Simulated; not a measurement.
# La2, PBE0: a self-consistent calculation at fixed positions

Program: an electronic-structure code (development build), plane waves with its own PAW datasets. The cell matches entry 9010986 of the Crystallography Open Database, at 1.006 times its volume per atom.

## Input

Lengths are in Å, energies in eV and positions fractional. Keys for the starting density, mixing and convergence are left out.

```yaml
crystal:
  lattice:
    - [3.77765902, 0.0, 0.0]
    - [-1.88882951, 3.27155291, 0.0]
    - [0.0, 0.0, 12.18370186]
  atoms:
    - { symbol: La, position: [0.33333, 0.66667, 0.25] }
    - { symbol: La, position: [0.66666, 0.33333, 0.75] }
kpoints:
  mp_grid: { grid: [3, 3, 1], shift: [0, 0, 0] }
magnetization:
  spin_polarized: false
scf:
  occupations: { method: gaussian, width: 0.0197 }
hamiltonian:
  pseudopotentials: { kind: paw }
  xc: pbe0
basis:
  ecutwfc: 420
```

## Result

The hybrid ran on the mesh above. Its free energy and density were then corrected to a 6×6×2 mesh, by adding the change that a PBE run showed between the two meshes.

- Free energy: -12504.0882 eV per cell, -6252.0441 eV per atom (its zero depends on the PAW datasets)
- Valence electrons: 22
- k-points at the start of the run: 3
- Spin: not polarised

Electrons near each atom are the smooth valence density's integral over a sphere (radii in Å: La 1.40). The spheres may overlap, only waves up to 11 Å⁻¹ are summed, and the values aren't ionic charges.

| Atom | Electrons |
|---|---|
| La 1 | 8.12 |
| La 2 | 8.12 |

Long-wave Fourier components of the smooth valence density, as its integral over the cell times exp(-iG·r), in electrons:

| h k l | d, Å | Re | Im |
|---|---|---|---|
| 0 0 2 | 6.092 | -16.4 | 0.00 |
| 0 1 0 | 3.272 | -4.28 | 0.00 |
| 1 0 0 | 3.272 | -4.28 | 0.00 |
| 1 -1 0 | 3.272 | -4.28 | 0.00 |
| 0 1 1 | 3.160 | 7.14 | 0.00 |
| 0 1 -1 | 3.160 | -7.14 | 0.00 |
| 1 0 1 | 3.160 | -7.14 | 0.00 |
| 1 0 -1 | 3.160 | 7.14 | 0.00 |
| 1 -1 1 | 3.160 | 7.14 | 0.00 |
| 1 -1 -1 | 3.160 | -7.14 | 0.00 |
| 0 0 4 | 3.046 | 8.59 | 0.00 |
| 0 1 2 | 2.882 | 3.66 | 0.00 |
| 0 1 -2 | 2.882 | 3.66 | 0.00 |
| 1 0 2 | 2.882 | 3.66 | 0.00 |

A later search on this cell and these settings reached a state 32 meV per atom lower, so the state above isn't the ground state.
